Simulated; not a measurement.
# Si16Re8, PBE: a self-consistent calculation at fixed positions

Program: an electronic-structure code (development build), plane waves with its own PAW datasets. The cell is a crystal's, with a point defect. It was generated, and needn't be a real material.

## Input

Lengths are in Å, energies in eV and positions fractional. Keys for the starting density, mixing and convergence are left out.

```yaml
crystal:
  lattice:
    - [-1.619625, 4.738817, 3.830631]
    - [1.591006, -4.779028, 3.868373]
    - [7.982496, 1.587049, -3.886888]
  atoms:
    - { symbol: Si, position: [0.093423, 0.850637, 0.252695] }
    - { symbol: Si, position: [0.576959, 0.837181, 0.748225] }
    - { symbol: Si, position: [0.339588, 0.344475, 0.991462] }
    - { symbol: Si, position: [0.450875, 0.571254, 0.361202] }
    - { symbol: Si, position: [0.213036, 0.083369, 0.621264] }
    - { symbol: Si, position: [0.83481, 0.33976, 0.505632] }
    - { symbol: Si, position: [0.953779, 0.590987, 0.879699] }
    - { symbol: Re, position: [0.724099, 0.107453, 0.127115] }
    - { symbol: Si, position: [0.17056, 0.648086, 0.503667] }
    - { symbol: Si, position: [0.28075, 0.898269, 0.873452] }
    - { symbol: Si, position: [0.031393, 0.402427, 0.12681] }
    - { symbol: Si, position: [0.669668, 0.676314, 0.998819] }
    - { symbol: Si, position: [0.39441, 0.158277, 0.2406] }
    - { symbol: Si, position: [0.790208, 0.900743, 0.371823] }
    - { symbol: Si, position: [0.544997, 0.411655, 0.634042] }
    - { symbol: Si, position: [0.916438, 0.159273, 0.753375] }
    - { symbol: Re, position: [0.998875, 0.987711, 0.000139] }
    - { symbol: Re, position: [0.498906, 0.995268, 0.490568] }
    - { symbol: Re, position: [0.255643, 0.492369, 0.750531] }
    - { symbol: Re, position: [0.373274, 0.735214, 0.11902] }
    - { symbol: Re, position: [0.120354, 0.247799, 0.367087] }
    - { symbol: Si, position: [0.751167, 0.501124, 0.247139] }
    - { symbol: Re, position: [0.880543, 0.74793, 0.619271] }
    - { symbol: Re, position: [0.616618, 0.246412, 0.871246] }
kpoints:
  mp_grid: { grid: [3, 3, 3], shift: [0.0, 0.5, 0.0] }
magnetization:
  spin_polarized: false
scf:
  occupations: { method: methfessel_paxton, width: 0.0368 }
  lower_state_search: "off"
hamiltonian:
  pseudopotentials: { kind: paw }
  xc: pbe
basis:
  ecutwfc: 420
```

## Result

- Free energy: -97114.8238 eV per cell, -4046.4510 eV per atom (its zero depends on the PAW datasets)
- Energy extrapolated to zero smearing: -97114.8235 eV per cell
- Valence electrons: 184
- k-points at the start of the run: 14
- Spin: not polarised

Electrons near each atom are the smooth valence density's integral over a sphere (radii in Å: Si 1.40, Re 1.40). The spheres may overlap, only waves up to 11 Å⁻¹ are summed, and the values aren't ionic charges.

| Atom | Electrons |
|---|---|
| Si 1 | 4.03 |
| Si 2 | 3.94 |
| Si 3 | 3.99 |
| Si 4 | 3.92 |
| Si 5 | 3.94 |
| Si 6 | 3.86 |
| Si 7 | 3.99 |
| Re 8 | 14.34 |
| Si 9 | 3.94 |
| Si 10 | 3.99 |
| Si 11 | 4.13 |
| Si 12 | 4.05 |
| Si 13 | 4.02 |
| Si 14 | 3.92 |
| Si 15 | 3.95 |
| Si 16 | 3.88 |
| Re 17 | 14.19 |
| Re 18 | 13.98 |
| Re 19 | 14.11 |
| Re 20 | 14.03 |
| Re 21 | 14.20 |
| Si 22 | 3.79 |
| Re 23 | 14.00 |
| Re 24 | 14.13 |

Long-wave Fourier components of the smooth valence density, as the integral over the cell of the density times exp(-iG·r), in electrons:

| h k l | d, Å | Re | Im |
|---|---|---|---|
| 0 0 1 | 8.051 | 8.16 | 1.95 |
| 0 1 0 | 5.860 | 16.2 | -5.65 |
| 1 0 -1 | 5.848 | 0.70 | 6.41 |
| 0 1 -1 | 5.586 | 9.07 | 11.3 |
| 1 0 0 | 5.518 | -1.39 | -1.03 |
| 1 -1 0 | 4.979 | -5.19 | 15.2 |
| 1 -1 -1 | 4.507 | -18.0 | -0.08 |
| 1 0 -2 | 4.207 | -8.38 | 9.67 |
| 0 1 1 | 4.187 | 0.24 | -17.3 |
| 0 0 2 | 4.025 | 7.77 | -7.55 |
| 1 -1 1 | 4.007 | 10.4 | 8.76 |
| 0 1 -2 | 3.897 | -2.87 | 9.10 |
| 1 0 1 | 3.855 | -3.51 | 5.05 |
| 1 1 -1 | 3.849 | 58.7 | 9.26 |

This state isn't known to be the ground state.
